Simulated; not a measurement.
# FeO3Ba, r2SCAN0: a self-consistent calculation at fixed positions

Program: an electronic-structure code (development build), plane waves with its own PAW datasets. The cell is strained, with displaced atoms. It was generated, and needn't be a real material.

## Input

Lengths are in Å, energies in eV and positions fractional. Keys for the starting density, mixing and convergence are left out.

```yaml
crystal:
  lattice:
    - [4.119856, 0.038814, 0.100226]
    - [0.038814, 4.086727, 0.036447]
    - [0.100226, 0.036447, 4.060351]
  atoms:
    - { symbol: Fe, position: [0.522654, 0.54443, 0.52536], spin: 4.0 }
    - { symbol: O, position: [0.485822, 0.460076, 0.021311] }
    - { symbol: O, position: [0.025513, 0.497277, 0.500122] }
    - { symbol: O, position: [0.499054, 0.971329, 0.522074] }
    - { symbol: Ba, position: [0.986567, 0.984701, 0.994039] }
kpoints:
  mp_grid: { grid: [3, 3, 3], shift: [0, 0, 0] }
magnetization:
  spin_polarized: true
scf:
  occupations: { method: fermi_dirac }
hamiltonian:
  pseudopotentials: { kind: paw }
  xc: r2scan0
basis:
  ecutwfc: 500
```

## Result

The hybrid ran on the mesh above. Its free energy and density were then corrected to a 5×5×5 mesh, by adding the change that an r2SCAN run showed between the two meshes.

- Free energy: -12155.1496 eV per cell, -2431.0299 eV per atom (its zero depends on the PAW datasets)
- Valence electrons: 44
- k-points at the start of the run: 14
- Spin: collinear
- Total spin moment of the cell: about 4.1 μB

Electrons near each atom are the smooth valence density's integral over a sphere (radii in Å: Fe 1.40, O 0.95, Ba 1.40). The spheres may overlap, only waves up to 11 Å⁻¹ are summed, and the values aren't ionic charges. The spin moments are the program's own, from other spheres that don't overlap.

| Atom | Electrons | Spin moment, μB |
|---|---|---|
| Fe 1 | 15.84 | 3.54 |
| O 2 | 5.64 | -0.06 |
| O 3 | 5.64 | -0.08 |
| O 4 | 5.71 | 0.08 |
| Ba 5 | 7.37 | 0.00 |

Long-wave Fourier components of the smooth valence density, as its integral over the cell times exp(-iG·r), in electrons:

| h k l | d, Å | Re | Im |
|---|---|---|---|
| 1 0 0 | 4.116 | -12.5 | 0.92 |
| 0 1 0 | 4.086 | -12.1 | 3.61 |
| 0 0 1 | 4.056 | -12.4 | 2.24 |
| 1 0 1 | 2.962 | 9.28 | -2.54 |
| 1 1 0 | 2.926 | 8.54 | -2.63 |
| 0 1 1 | 2.904 | 8.58 | -4.88 |
| 1 -1 0 | 2.873 | 9.49 | 2.32 |
| 0 1 -1 | 2.854 | 9.91 | -4.10 |
| 1 0 -1 | 2.821 | 9.44 | 0.68 |
| 1 1 1 | 2.428 | 5.25 | 6.26 |
| 1 -1 1 | 2.369 | 3.13 | -2.66 |
| 1 1 -1 | 2.322 | 3.00 | 5.05 |
| 1 -1 -1 | 2.321 | 3.67 | -3.75 |
| 2 0 0 | 2.058 | 18.5 | -2.64 |

This state isn't known to be the ground state. A hybrid can settle in a wrong state on a partly filled d or f shell, so these values are doubtful.
